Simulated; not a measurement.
# DyN, PBE: a self-consistent calculation at fixed positions

Program: an electronic-structure code (development build), plane waves with its own PAW datasets. The cell is a known structure type with other elements put in, at an estimated volume. It was generated, and needn't be a real material.

## Input

Lengths are in Å, energies in eV and positions fractional. Keys for the starting density, mixing and convergence are left out.

```yaml
crystal:
  lattice:
    - [0.0, 2.516409, 2.516409]
    - [2.516409, 0.0, 2.516409]
    - [2.516409, 2.516409, 0.0]
  atoms:
    - { symbol: Dy, position: [0.0, 0.0, 0.0] }
    - { symbol: "N", position: [0.5, 0.5, 0.5] }
kpoints:
  mp_grid: { grid: [6, 6, 6], shift: [0.0, 0.0, 0.0] }
magnetization:
  spin_polarized: false
scf:
  occupations: { method: fermi_dirac }
  lower_state_search: "off"
hamiltonian:
  pseudopotentials: { kind: paw }
  xc: pbe
basis:
  ecutwfc: 420
```

## Result

- Free energy: -10988.4325 eV per cell, -5494.2163 eV per atom (its zero depends on the PAW datasets)
- Energy extrapolated to zero smearing: -10988.0861 eV per cell
- Valence electrons: 25
- k-points at the start of the run: 16
- Spin: not polarised

Electrons near each atom are the smooth valence density's integral over a sphere (radii in Å: Dy 1.40, N 1.02). The spheres may overlap, only waves up to 11 Å⁻¹ are summed, and the values aren't ionic charges.

| Atom | Electrons |
|---|---|
| Dy 1 | 17.91 |
| N 2 | 4.71 |

Long-wave Fourier components of the smooth valence density, as its integral over the cell times exp(-iG·r), in electrons:

| h k l | d, Å | Re | Im |
|---|---|---|---|
| 0 0 1 | 2.906 | 8.97 | 0.00 |
| 0 1 0 | 2.906 | 8.97 | 0.00 |
| 1 0 0 | 2.906 | 8.97 | 0.00 |
| 1 1 1 | 2.906 | 8.97 | 0.00 |
| 0 1 1 | 2.516 | 13.9 | 0.00 |
| 1 0 1 | 2.516 | 13.9 | 0.00 |
| 1 1 0 | 2.516 | 13.9 | 0.00 |
| 0 1 -1 | 1.779 | 8.87 | 0.00 |
| 1 0 -1 | 1.779 | 8.87 | 0.00 |
| 1 1 2 | 1.779 | 8.87 | 0.00 |
| 1 2 1 | 1.779 | 8.87 | 0.00 |
| 1 -1 0 | 1.779 | 8.87 | 0.00 |
| 2 1 1 | 1.779 | 8.87 | 0.00 |
| 0 1 2 | 1.518 | 4.60 | 0.00 |

This state isn't known to be the ground state.
